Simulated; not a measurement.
# Ce2H2Si2Co2, PBE +U: a self-consistent calculation at fixed positions

Program: an electronic-structure code (development build), plane waves with its own PAW datasets. The cell is a known structure type with other elements put in, at an estimated volume. It was generated, and needn't be a real material.

## Input

Lengths are in Å, energies in eV and positions fractional. Keys for the starting density, mixing and convergence are left out.

```yaml
crystal:
  lattice:
    - [3.96470037, 0.0, 0.0]
    - [0.0, 3.96470037, 0.0]
    - [0.0, 0.0, 7.59083128]
  atoms:
    - { symbol: Ce, position: [0.25, 0.25, 0.6709], spin: 1.0 }
    - { symbol: Ce, position: [0.75, 0.75, 0.3291], spin: -1.0 }
    - { symbol: H, position: [0.25, 0.75, 0.5], spin: 0.0 }
    - { symbol: H, position: [0.75, 0.25, 0.5], spin: 0.0 }
    - { symbol: Si, position: [0.25, 0.25, 0.1643], spin: 0.0 }
    - { symbol: Si, position: [0.75, 0.75, 0.8357], spin: 0.0 }
    - { symbol: Co, position: [0.75, 0.25, 0.0], spin: 3.0 }
    - { symbol: Co, position: [0.25, 0.75, 0.0], spin: -3.0 }
kpoints:
  mp_grid: { grid: [5, 5, 3], shift: [0.0, 0.0, 0.0] }
magnetization:
  spin_polarized: true
scf:
  occupations: { method: gaussian, width: 0.0647 }
hamiltonian:
  pseudopotentials: { kind: paw }
  xc: pbe
  hubbard: { projectors: atomic, sites: [{ species: Co, l: d, u_eff: 1.85 }] }
basis:
  ecutwfc: 420
```

## Result

- Free energy: -24709.9031 eV per cell, -3088.7379 eV per atom (its zero depends on the PAW datasets)
- Energy extrapolated to zero smearing: -24709.8980 eV per cell
- Valence electrons: 68
- k-points at the start of the run: 18
- Spin: collinear
- Total spin moment of the cell: about 0.0 μB

Electrons near each atom are the smooth valence density's integral over a sphere (radii in Å: Ce 1.40, H 0.66, Si 1.40, Co 1.39). The spheres may overlap, only waves up to 11 Å⁻¹ are summed, and the values aren't ionic charges. The spin moments are the program's own, from other spheres that don't overlap.

| Atom | Electrons | Spin moment, μB |
|---|---|---|
| Ce 1 | 9.32 | 0.15 |
| Ce 2 | 9.32 | -0.15 |
| H 3 | 0.68 | 0.00 |
| H 4 | 0.68 | 0.00 |
| Si 5 | 3.60 | 0.00 |
| Si 6 | 3.60 | 0.00 |
| Co 7 | 16.96 | 0.00 |
| Co 8 | 16.96 | 0.00 |

Long-wave Fourier components of the smooth valence density, as its integral over the cell times exp(-iG·r), in electrons:

| h k l | d, Å | Re | Im |
|---|---|---|---|
| 0 0 1 | 7.591 | 24.2 | 0.00 |
| 0 0 2 | 3.795 | 20.8 | 0.00 |
| 0 1 1 | 3.514 | 7.42 | 0.00 |
| 0 1 -1 | 3.514 | -7.42 | 0.00 |
| 1 0 1 | 3.514 | 7.42 | 0.00 |
| 1 0 -1 | 3.514 | -7.42 | 0.00 |
| 1 1 0 | 2.804 | 16.1 | 0.00 |
| 1 -1 0 | 2.804 | -16.1 | 0.00 |
| 0 1 2 | 2.742 | -7.76 | 0.00 |
| 0 1 -2 | 2.742 | 7.76 | 0.00 |
| 1 0 2 | 2.742 | -7.76 | 0.00 |
| 1 0 -2 | 2.742 | 7.76 | 0.00 |
| 1 1 1 | 2.630 | 24.8 | 0.00 |
| 1 1 -1 | 2.630 | 24.8 | 0.00 |

This state isn't known to be the ground state. An open f shell has many self-consistent states, and a run often ends in a higher one.
